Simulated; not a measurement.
# Pt12Lu, PBEsol: a self-consistent calculation at fixed positions

Program: an electronic-structure code (development build), plane waves with its own PAW datasets. The cell is a known structure type with other elements put in, then strained and with its atoms displaced. It was generated, and needn't be a real material.

## Input

Lengths are in Å, energies in eV and positions fractional. Keys for the starting density, mixing and convergence are left out.

```yaml
crystal:
  lattice:
    - [0.037257, -0.039856, 4.887437]
    - [4.470714, -4.320189, 2.513301]
    - [4.373212, 4.259944, -2.446064]
  atoms:
    - { symbol: Pt, position: [0.506109, 0.774028, 0.780598] }
    - { symbol: Pt, position: [0.282832, 0.218919, 0.778225] }
    - { symbol: Pt, position: [0.499749, 0.22071, 0.222908] }
    - { symbol: Pt, position: [0.726265, 0.771843, 0.222231] }
    - { symbol: Lu, position: [0.011358, 0.000195, 0.995794] }
    - { symbol: Pt, position: [0.485011, 0.992061, 0.490087] }
    - { symbol: Pt, position: [0.500507, 0.498205, 0.007423] }
    - { symbol: Pt, position: [0.007156, 0.001345, 0.497603] }
    - { symbol: Pt, position: [0.008223, 0.49957, 0.000515] }
    - { symbol: Pt, position: [0.004819, 0.355934, 0.359669] }
    - { symbol: Pt, position: [0.365308, 0.638632, 0.353589] }
    - { symbol: Pt, position: [0.00475, 0.641023, 0.637639] }
    - { symbol: Pt, position: [0.644046, 0.360356, 0.648633] }
kpoints:
  mp_grid: { grid: [4, 3, 3], shift: [0.5, 0.0, 0.0] }
magnetization:
  spin_polarized: false
scf:
  occupations: { method: fermi_dirac }
  lower_state_search: "off"
hamiltonian:
  pseudopotentials: { kind: paw }
  xc: pbesol
basis:
  ecutwfc: 420
```

## Result

- Free energy: -163214.7717 eV per cell, -12554.9824 eV per atom (its zero depends on the PAW datasets)
- Energy extrapolated to zero smearing: -163214.5762 eV per cell
- Valence electrons: 241
- k-points at the start of the run: 18
- Spin: not polarised

Electrons near each atom are the smooth valence density's integral over a sphere (radii in Å: Pt 1.40, Lu 1.40). The spheres may overlap, only waves up to 11 Å⁻¹ are summed, and the values aren't ionic charges.

| Atom | Electrons |
|---|---|
| Pt 1 | 17.62 |
| Pt 2 | 17.52 |
| Pt 3 | 17.64 |
| Pt 4 | 17.56 |
| Lu 5 | 22.84 |
| Pt 6 | 17.85 |
| Pt 7 | 17.85 |
| Pt 8 | 17.83 |
| Pt 9 | 17.90 |
| Pt 10 | 17.44 |
| Pt 11 | 17.43 |
| Pt 12 | 17.38 |
| Pt 13 | 17.35 |

Long-wave Fourier components of the smooth valence density, as its integral over the cell times exp(-iG·r), in electrons:

| h k l | d, Å | Re | Im |
|---|---|---|---|
| 0 1 0 | 6.185 | -7.14 | 0.39 |
| 0 0 1 | 6.101 | -5.60 | -1.51 |
| 0 1 1 | 4.421 | -11.3 | -0.22 |
| 1 1 0 | 4.304 | -2.16 | -3.80 |
| 1 1 -1 | 4.271 | -1.10 | 0.71 |
| 0 1 -1 | 4.269 | -12.0 | -1.01 |
| 1 0 -1 | 4.250 | -2.06 | -1.14 |
| 1 0 0 | 4.211 | -2.35 | -3.68 |
| 1 2 0 | 3.103 | 15.8 | -4.29 |
| 0 2 0 | 3.092 | 10.9 | -0.85 |
| 1 2 -1 | 3.064 | 15.7 | 0.24 |
| 1 1 1 | 3.059 | 15.9 | 2.26 |
| 0 0 2 | 3.050 | 9.75 | 2.04 |
| 1 0 -2 | 3.042 | 17.8 | -3.57 |

This state isn't known to be the ground state.
